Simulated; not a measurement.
# NW, PBE: a self-consistent calculation at fixed positions

Program: an electronic-structure code (development build), plane waves with its own PAW datasets. The cell matches entry 1539264 of the Crystallography Open Database, at 1.010 times its volume per atom.

## Input

Lengths are in Å, energies in eV and positions fractional. Keys for the starting density, mixing and convergence are left out.

```yaml
crystal:
  lattice:
    - [1.449864, 2.511234, 0.0]
    - [-1.449864, 2.511234, 0.0]
    - [0.0, 0.0, 2.839525]
  atoms:
    - { symbol: "N", position: [0.0, 0.0, 0.0] }
    - { symbol: W, position: [0.3333, 0.3334, 0.5] }
kpoints:
  mp_grid: { grid: [7, 7, 6], shift: [0.0, 0.0, 0.0] }
magnetization:
  spin_polarized: false
scf:
  occupations: { method: cold, width: 0.0414 }
  lower_state_search: "off"
hamiltonian:
  pseudopotentials: { kind: paw }
  xc: pbe
basis:
  ecutwfc: 420
```

## Result

- Free energy: -10768.9362 eV per cell, -5384.4681 eV per atom (its zero depends on the PAW datasets)
- Energy extrapolated to zero smearing: -10768.9357 eV per cell
- Valence electrons: 19
- k-points at the start of the run: 64
- Spin: not polarised

Electrons near each atom are the smooth valence density's integral over a sphere (radii in Å: N 1.02, W 1.40). The spheres may overlap, only waves up to 11 Å⁻¹ are summed, and the values aren't ionic charges.

| Atom | Electrons |
|---|---|
| N 1 | 5.06 |
| W 2 | 12.90 |

Long-wave Fourier components of the smooth valence density, as its integral over the cell times exp(-iG·r), in electrons:

| h k l | d, Å | Re | Im |
|---|---|---|---|
| 0 0 1 | 2.840 | -3.76 | 0.00 |
| 0 1 0 | 2.511 | -0.09 | -4.97 |
| 1 0 0 | 2.511 | -0.08 | -4.98 |
| 1 1 0 | 2.511 | -0.08 | 4.98 |
| 0 1 1 | 1.881 | 3.58 | 2.94 |
| 0 1 -1 | 1.881 | 3.58 | 2.94 |
| 1 0 1 | 1.881 | 3.57 | 2.94 |
| 1 0 -1 | 1.881 | 3.57 | 2.94 |
| 1 1 1 | 1.881 | 3.57 | -2.94 |
| 1 1 -1 | 1.881 | 3.57 | -2.94 |
| 1 2 0 | 1.450 | 2.54 | 0.00 |
| 1 -1 0 | 1.450 | 2.54 | 0.00 |
| 2 1 0 | 1.450 | 2.54 | 0.00 |
| 0 0 2 | 1.420 | 2.48 | 0.00 |

This state isn't known to be the ground state.
